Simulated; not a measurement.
# KAs4O6Cl, r2SCAN: a self-consistent calculation at fixed positions

Program: an electronic-structure code (development build), plane waves with its own PAW datasets. The cell is a known structure type with other elements put in, at an estimated volume. It was generated, and needn't be a real material.

## Input

Lengths are in Å, energies in eV and positions fractional. Keys for the starting density, mixing and convergence are left out.

```yaml
crystal:
  lattice:
    - [5.183048, 0.0, 0.0]
    - [-2.591524, 4.488656, 0.0]
    - [0.0, 0.0, 8.829028]
  atoms:
    - { symbol: K, position: [0.0, 0.0, 0.5] }
    - { symbol: As, position: [0.33333, 0.66667, 0.20796] }
    - { symbol: As, position: [0.66666, 0.33333, 0.20796] }
    - { symbol: As, position: [0.33333, 0.66667, 0.79204] }
    - { symbol: As, position: [0.66667, 0.33334, 0.79204] }
    - { symbol: O, position: [0.5, 0.0, 0.3171] }
    - { symbol: O, position: [0.5, 0.5, 0.3171] }
    - { symbol: O, position: [0.0, 0.5, 0.3171] }
    - { symbol: O, position: [0.0, 0.5, 0.6829] }
    - { symbol: O, position: [0.5, 0.5, 0.6829] }
    - { symbol: O, position: [0.5, 0.0, 0.6829] }
    - { symbol: Cl, position: [0.0, 0.0, 0.0] }
kpoints:
  mp_grid: { grid: [4, 4, 2], shift: [0.0, 0.0, 0.0] }
magnetization:
  spin_polarized: false
scf:
  occupations: { method: fermi_dirac }
  lower_state_search: "off"
hamiltonian:
  pseudopotentials: { kind: paw }
  xc: r2scan
basis:
  ecutwfc: 500
```

## Result

- Free energy: -25497.3655 eV per cell, -2124.7805 eV per atom (its zero depends on the PAW datasets)
- Energy extrapolated to zero smearing: -25497.3655 eV per cell
- Valence electrons: 112
- k-points at the start of the run: 8
- Spin: not polarised

Electrons near each atom are the smooth valence density's integral over a sphere (radii in Å: K 1.40, As 1.40, O 0.95, Cl 1.28). The spheres may overlap, only waves up to 11 Å⁻¹ are summed, and the values aren't ionic charges.

| Atom | Electrons |
|---|---|
| K 1 | 7.79 |
| As 2 | 15.24 |
| As 3 | 15.24 |
| As 4 | 15.24 |
| As 5 | 15.24 |
| O 6 | 5.85 |
| O 7 | 5.85 |
| O 8 | 5.85 |
| O 9 | 5.85 |
| O 10 | 5.85 |
| O 11 | 5.85 |
| Cl 12 | 6.17 |

Long-wave Fourier components of the smooth valence density, as its integral over the cell times exp(-iG·r), in electrons:

| h k l | d, Å | Re | Im |
|---|---|---|---|
| 0 0 1 | 8.829 | -1.23 | 0.00 |
| 0 1 0 | 4.489 | -22.8 | 0.00 |
| 1 0 0 | 4.489 | -22.8 | 0.00 |
| 1 -1 0 | 4.489 | -22.8 | 0.00 |
| 0 0 2 | 4.415 | -50.0 | 0.00 |
| 0 1 1 | 4.001 | -3.32 | 0.00 |
| 0 1 -1 | 4.001 | -3.32 | 0.00 |
| 1 0 1 | 4.001 | -3.32 | 0.00 |
| 1 0 -1 | 4.001 | -3.32 | 0.00 |
| 1 -1 1 | 4.001 | -3.32 | 0.00 |
| 1 -1 -1 | 4.001 | -3.32 | 0.00 |
| 1 0 2 | 3.147 | 32.5 | 0.00 |
| 1 0 -2 | 3.147 | 32.5 | 0.00 |
| 1 -1 2 | 3.147 | 32.5 | 0.00 |

This state isn't known to be the ground state.
